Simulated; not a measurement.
# Pr2Ge2Re2, PBE with spin-orbit coupling: a self-consistent calculation at fixed positions

Program: an electronic-structure code (development build), plane waves with its own PAW datasets. The cell is a known structure type with other elements put in, then strained and with its atoms displaced. It was generated, and needn't be a real material.

## Input

Lengths are in Å, energies in eV and positions fractional. Keys for the starting density, mixing and convergence are left out.

```yaml
crystal:
  lattice:
    - [4.209803, 0.054665, 0.094098]
    - [0.054665, 4.18159, 0.004242]
    - [0.17735, 0.007995, 7.896049]
  atoms:
    - { symbol: Pr, position: [0.236684, 0.243957, 0.650088], spin: 2, spin_axis: [0.99967, 0.01298, 0.02234] }
    - { symbol: Pr, position: [0.75546, 0.75086, 0.356663], spin: 2, spin_axis: [0.99967, 0.01298, 0.02234] }
    - { symbol: Ge, position: [0.248317, 0.240489, 0.246852] }
    - { symbol: Ge, position: [0.745195, 0.735846, 0.747628] }
    - { symbol: Re, position: [0.709252, 0.243932, 0.993753], spin: 2, spin_axis: [0.99967, 0.01298, 0.02234] }
    - { symbol: Re, position: [0.239233, 0.759666, 0.007026], spin: 2, spin_axis: [0.99967, 0.01298, 0.02234] }
kpoints:
  mp_grid: { grid: [4, 4, 3], shift: [0.5, 0.0, 0.0] }
magnetization:
  noncollinear: true
  spin_orbit: true
scf:
  occupations: { method: cold, width: 0.1793 }
hamiltonian:
  pseudopotentials: { kind: paw_fr }
  xc: pbe
basis:
  ecutwfc: 420
```

## Result

- Free energy: -44262.4753 eV per cell, -7377.0792 eV per atom (its zero depends on the PAW datasets)
- Energy extrapolated to zero smearing: -44262.4732 eV per cell
- Valence electrons: 84
- k-points at the start of the run: 48
- Spin: spinor wavefunctions
- Total spin moment of the cell: about (0.8, 0.8, -4.5) μB

Electrons near each atom are the smooth valence density's integral over a sphere (radii in Å: Pr 1.40, Ge 1.40, Re 1.40). The spheres may overlap, only waves up to 11 Å⁻¹ are summed, and the values aren't ionic charges. The spin moments are the program's own, under a smooth weight round each atom that overlaps its neighbours', so an atom can show some of a neighbour's spin and they needn't add up to the total.

| Atom | Electrons | Spin moment (x, y, z), μB |
|---|---|---|
| Pr 1 | 10.47 | 0.37, 0.33, -1.79 |
| Pr 2 | 10.47 | 0.29, 0.28, -1.83 |
| Ge 3 | 13.03 | 0.00, 0.00, -0.01 |
| Ge 4 | 13.01 | 0.00, 0.00, -0.01 |
| Re 5 | 13.25 | -0.02, 0.02, 0.02 |
| Re 6 | 13.24 | -0.02, 0.00, 0.02 |

Long-wave Fourier components of the smooth valence density, as its integral over the cell times exp(-iG·r), in electrons:

| h k l | d, Å | Re | Im |
|---|---|---|---|
| 0 0 1 | 7.890 | 13.7 | 0.23 |
| 1 0 0 | 4.206 | -1.25 | -0.31 |
| 0 1 0 | 4.181 | 1.10 | -0.03 |
| 0 0 2 | 3.945 | -5.72 | -0.71 |
| 1 0 1 | 3.782 | -13.2 | -1.23 |
| 0 1 1 | 3.696 | -8.27 | -2.07 |
| 0 1 -1 | 3.692 | 9.93 | 0.78 |
| 1 0 -1 | 3.644 | 8.50 | -0.65 |
| 1 1 0 | 3.004 | -14.5 | 0.15 |
| 1 0 2 | 2.944 | -13.3 | -0.25 |
| 1 -1 0 | 2.927 | 14.2 | -3.70 |
| 0 1 2 | 2.871 | -7.76 | 0.27 |
| 0 1 -2 | 2.868 | 9.71 | 0.61 |
| 1 1 1 | 2.839 | 22.2 | 2.42 |

This state isn't known to be the ground state. An open f shell has many self-consistent states, and a run often ends in a higher one.
